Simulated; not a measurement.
# Se2Te2Tb2, a composed functional: a self-consistent calculation at fixed positions

Program: an electronic-structure code (development build), plane waves with its own PAW datasets. The cell is a known structure type with other elements put in, at an estimated volume. It was generated, and needn't be a real material.

## Input

Lengths are in Å, energies in eV and positions fractional. Keys for the starting density, mixing and convergence are left out.

```yaml
crystal:
  lattice:
    - [4.354645, 0.0, 0.0]
    - [0.0, 4.354645, 0.0]
    - [0.0, 0.0, 7.815777]
  atoms:
    - { symbol: Se, position: [0.25, 0.25, 0.6461] }
    - { symbol: Se, position: [0.75, 0.75, 0.3539] }
    - { symbol: Te, position: [0.75, 0.25, 0.0] }
    - { symbol: Te, position: [0.25, 0.75, 0.0] }
    - { symbol: Tb, position: [0.25, 0.25, 0.22887] }
    - { symbol: Tb, position: [0.75, 0.75, 0.77113] }
kpoints:
  mp_grid: { grid: [3, 3, 1], shift: [0, 0, 0] }
magnetization:
  spin_polarized: false
scf:
  occupations: { method: fermi_dirac }
hamiltonian:
  pseudopotentials: { kind: paw }
  xc:
    exchange: pbe
    correlation: pbe
    exx: { coeff: 0.178, omega: 0.154 }
basis:
  ecutwfc: 420
```

## Result

The hybrid ran on the mesh above. Its free energy and density were then corrected to a 4×4×3 mesh, by adding the change that a PBE run showed between the two meshes.

- Free energy: -44788.0742 eV per cell, -7464.6790 eV per atom (its zero depends on the PAW datasets)
- Valence electrons: 102
- Spin: not polarised

Electrons near each atom are the smooth valence density's integral over a sphere (radii in Å: Se 1.40, Te 1.40, Tb 1.40). The spheres may overlap, only waves up to 11 Å⁻¹ are summed, and the values aren't ionic charges.

| Atom | Electrons |
|---|---|
| Se 1 | 14.94 |
| Se 2 | 14.94 |
| Te 3 | 14.43 |
| Te 4 | 14.43 |
| Tb 5 | 16.90 |
| Tb 6 | 16.90 |

Long-wave Fourier components of the smooth valence density, as its integral over the cell times exp(-iG·r), in electrons:

| h k l | d, Å | Re | Im |
|---|---|---|---|
| 0 0 1 | 7.816 | 15.4 | 0.00 |
| 0 0 2 | 3.908 | -10.2 | 0.00 |
| 0 1 1 | 3.804 | -6.91 | 0.00 |
| 0 1 -1 | 3.804 | 6.91 | 0.00 |
| 1 0 1 | 3.804 | -6.91 | 0.00 |
| 1 0 -1 | 3.804 | 6.91 | 0.00 |
| 1 1 0 | 3.079 | -26.3 | 0.00 |
| 1 -1 0 | 3.079 | 26.3 | 0.00 |
| 0 1 2 | 2.909 | -26.7 | 0.00 |
| 0 1 -2 | 2.909 | 26.7 | 0.00 |
| 1 0 2 | 2.909 | -26.7 | 0.00 |
| 1 0 -2 | 2.909 | 26.7 | 0.00 |
| 1 1 1 | 2.865 | 27.9 | 0.00 |
| 1 1 -1 | 2.865 | 27.9 | 0.00 |

This state isn't known to be the ground state.
